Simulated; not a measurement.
# Ca2Zn2, a composed functional: a self-consistent calculation at fixed positions

Program: an electronic-structure code (development build), plane waves with its own PAW datasets. The cell is a known structure type with other elements put in, then strained and with its atoms displaced. It was generated, and needn't be a real material.

## Input

Lengths are in Å, energies in eV and positions fractional. Keys for the starting density, mixing and convergence are left out.

```yaml
crystal:
  lattice:
    - [3.993502, -0.055579, 0.053744]
    - [2.075209, -5.557214, 0.004258]
    - [-0.061637, -0.018372, -4.463431]
  atoms:
    - { symbol: Ca, position: [0.166854, 0.696745, 0.757913] }
    - { symbol: Ca, position: [0.866812, 0.260683, 0.252919] }
    - { symbol: Zn, position: [0.431129, 0.177698, 0.727726] }
    - { symbol: Zn, position: [0.614751, 0.829373, 0.254051] }
kpoints:
  mp_grid: { grid: [5, 3, 4], shift: [0.0, 0.0, 0.0] }
magnetization:
  spin_polarized: false
scf:
  occupations: { method: fermi_dirac, width: 0.0909 }
  lower_state_search: "off"
hamiltonian:
  pseudopotentials: { kind: paw }
  xc: { exchange: pbe, correlation: pbe }
basis:
  ecutwfc: 420
```

## Result

- Free energy: -10272.4931 eV per cell, -2568.1233 eV per atom (its zero depends on the PAW datasets)
- Energy extrapolated to zero smearing: -10272.4495 eV per cell
- Valence electrons: 44
- k-points at the start of the run: 31
- Spin: not polarised

Electrons near each atom are the smooth valence density's integral over a sphere (radii in Å: Ca 1.40, Zn 1.40). The spheres may overlap, only waves up to 11 Å⁻¹ are summed, and the values aren't ionic charges.

| Atom | Electrons |
|---|---|
| Ca 1 | 8.45 |
| Ca 2 | 8.47 |
| Zn 3 | 11.17 |
| Zn 4 | 11.14 |

Long-wave Fourier components of the smooth valence density, as its integral over the cell times exp(-iG·r), in electrons:

| h k l | d, Å | Re | Im |
|---|---|---|---|
| 0 1 0 | 5.528 | 6.56 | -0.66 |
| 0 0 1 | 4.462 | -1.44 | -0.11 |
| 1 1 0 | 3.788 | -7.28 | 3.00 |
| 1 0 0 | 3.721 | -7.91 | 1.44 |
| 0 1 1 | 3.487 | 3.23 | -0.69 |
| 0 1 -1 | 3.457 | -4.75 | 3.38 |
| 1 1 -1 | 2.921 | 17.3 | -1.59 |
| 1 0 -1 | 2.898 | -16.3 | 2.20 |
| 1 1 1 | 2.856 | -14.6 | 0.80 |
| 1 0 1 | 2.818 | 18.5 | -2.06 |
| 0 2 0 | 2.764 | -18.6 | -2.09 |
| 1 2 0 | 2.747 | -8.09 | -1.55 |
| 1 -1 0 | 2.670 | -7.38 | 2.00 |
| 0 2 1 | 2.359 | 15.5 | 0.93 |

This state isn't known to be the ground state.
